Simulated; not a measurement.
# BrGe4O6K, r2SCAN: a self-consistent calculation at fixed positions

Program: an electronic-structure code (development build), plane waves with its own PAW datasets. The cell is a known structure type with other elements put in, at an estimated volume. It was generated, and needn't be a real material.

## Input

Lengths are in Å, energies in eV and positions fractional. Keys for the starting density, mixing and convergence are left out.

```yaml
crystal:
  lattice:
    - [2.507142, 4.342497, 0.0]
    - [-2.507142, 4.342497, 0.0]
    - [0.0, 0.0, 8.705921]
  atoms:
    - { symbol: Br, position: [0.0, 0.0, 0.0] }
    - { symbol: Ge, position: [0.3333, 0.3334, 0.21503] }
    - { symbol: Ge, position: [0.6666, 0.6667, 0.21503] }
    - { symbol: Ge, position: [0.3333, 0.3334, 0.78497] }
    - { symbol: Ge, position: [0.6667, 0.6667, 0.78497] }
    - { symbol: O, position: [0.5, 0.5, 0.3209] }
    - { symbol: O, position: [0.5, 0.0, 0.3209] }
    - { symbol: O, position: [0.0, 0.5, 0.3209] }
    - { symbol: O, position: [0.0, 0.5, 0.6791] }
    - { symbol: O, position: [0.5, 0.0, 0.6791] }
    - { symbol: O, position: [0.5, 0.5, 0.6791] }
    - { symbol: K, position: [0.0, 0.0, 0.5] }
kpoints:
  mp_grid: { grid: [4, 4, 2], shift: [0.0, 0.0, 0.0] }
magnetization:
  spin_polarized: false
scf:
  occupations: { method: fermi_dirac, width: 0.0441 }
  lower_state_search: "off"
hamiltonian:
  pseudopotentials: { kind: paw }
  xc: r2scan
basis:
  ecutwfc: 500
```

## Result

- Free energy: -24955.4123 eV per cell, -2079.6177 eV per atom (its zero depends on the PAW datasets)
- Energy extrapolated to zero smearing: -24955.3926 eV per cell
- Valence electrons: 108
- k-points at the start of the run: 14
- Spin: not polarised

Electrons near each atom are the smooth valence density's integral over a sphere (radii in Å: Br 1.40, Ge 1.40, O 0.95, K 1.40). The spheres may overlap, only waves up to 11 Å⁻¹ are summed, and the values aren't ionic charges.

| Atom | Electrons |
|---|---|
| Br 1 | 5.97 |
| Ge 2 | 14.77 |
| Ge 3 | 14.77 |
| Ge 4 | 14.77 |
| Ge 5 | 14.77 |
| O 6 | 5.92 |
| O 7 | 5.92 |
| O 8 | 5.92 |
| O 9 | 5.92 |
| O 10 | 5.92 |
| O 11 | 5.92 |
| K 12 | 7.84 |

Long-wave Fourier components of the smooth valence density, as its integral over the cell times exp(-iG·r), in electrons:

| h k l | d, Å | Re | Im |
|---|---|---|---|
| 0 0 1 | 8.706 | -5.54 | 0.00 |
| 0 0 2 | 4.353 | -49.1 | 0.00 |
| 0 1 0 | 4.343 | -21.9 | 0.01 |
| 1 1 0 | 4.343 | -21.9 | 0.00 |
| 1 0 0 | 4.343 | -21.9 | 0.00 |
| 0 1 1 | 3.886 | -2.39 | 0.00 |
| 0 1 -1 | 3.886 | -2.39 | 0.00 |
| 1 1 1 | 3.886 | -2.39 | 0.00 |
| 1 1 -1 | 3.886 | -2.39 | 0.01 |
| 1 0 1 | 3.886 | -2.39 | 0.00 |
| 1 0 -1 | 3.886 | -2.39 | -0.01 |
| 0 1 2 | 3.074 | 31.3 | -0.01 |
| 0 1 -2 | 3.074 | 31.3 | -0.01 |
| 1 1 2 | 3.074 | 31.3 | 0.00 |

This state isn't known to be the ground state.
